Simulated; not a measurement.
# Au2In2, PBE: a self-consistent calculation at fixed positions

Program: an electronic-structure code (development build), plane waves with its own PAW datasets. The cell is a slab in vacuum. It was generated, and needn't be a real material.

## Input

Lengths are in Å, energies in eV and positions fractional. Keys for the starting density, mixing and convergence are left out.

```yaml
crystal:
  lattice:
    - [4.525929, 0.0, 0.0]
    - [2.385587, 5.357952, 0.0]
    - [0.0, 0.0, 19.49470469]
  atoms:
    - { symbol: Au, position: [0.113255, 0.765665, 0.55383029] }
    - { symbol: Au, position: [0.869233, 0.23004, 0.43601584] }
    - { symbol: In, position: [0.347916, 0.155983, 0.56398416] }
    - { symbol: In, position: [0.494794, 0.866492, 0.44570945] }
kpoints:
  mp_grid: { grid: [4, 4, 1], shift: [0.0, 0.5, 0.0] }
magnetization:
  spin_polarized: false
scf:
  occupations: { method: fermi_dirac }
  lower_state_search: "off"
hamiltonian:
  pseudopotentials: { kind: paw }
  xc: pbe
efield:
  axis: 3
  dipole_correction: true
basis:
  ecutwfc: 420
```

## Result

- Free energy: -37492.4979 eV per cell, -9373.1245 eV per atom (its zero depends on the PAW datasets)
- Energy extrapolated to zero smearing: -37492.4698 eV per cell
- Valence electrons: 64
- k-points at the start of the run: 8
- Spin: not polarised

Electrons near each atom are the smooth valence density's integral over a sphere (radii in Å: Au 1.40, In 1.40). The spheres may overlap, only waves up to 11 Å⁻¹ are summed, and the values aren't ionic charges.

| Atom | Electrons |
|---|---|
| Au 1 | 17.70 |
| Au 2 | 17.69 |
| In 3 | 11.30 |
| In 4 | 11.34 |

Long-wave Fourier components of the smooth valence density, as its integral over the cell times exp(-iG·r), in electrons:

| h k l | d, Å | Re | Im |
|---|---|---|---|
| 0 0 1 | 19.495 | -58.8 | -0.40 |
| 0 0 2 | 9.747 | 44.6 | 0.61 |
| 0 0 3 | 6.498 | -25.0 | -0.53 |
| 0 1 0 | 5.358 | 16.5 | -0.85 |
| 0 1 1 | 5.166 | -20.8 | -0.09 |
| 0 1 -1 | 5.166 | -9.62 | 0.56 |
| 0 0 4 | 4.874 | 4.61 | 0.14 |
| 0 1 2 | 4.695 | 21.7 | 2.02 |
| 0 1 -2 | 4.695 | 1.53 | 0.71 |
| 1 1 0 | 4.203 | 7.08 | -5.48 |
| 1 0 0 | 4.135 | 6.26 | -6.84 |
| 0 1 3 | 4.134 | -19.2 | -4.33 |
| 0 1 -3 | 4.134 | 6.05 | -2.39 |
| 1 1 1 | 4.109 | -15.7 | 2.19 |

This state isn't known to be the ground state.
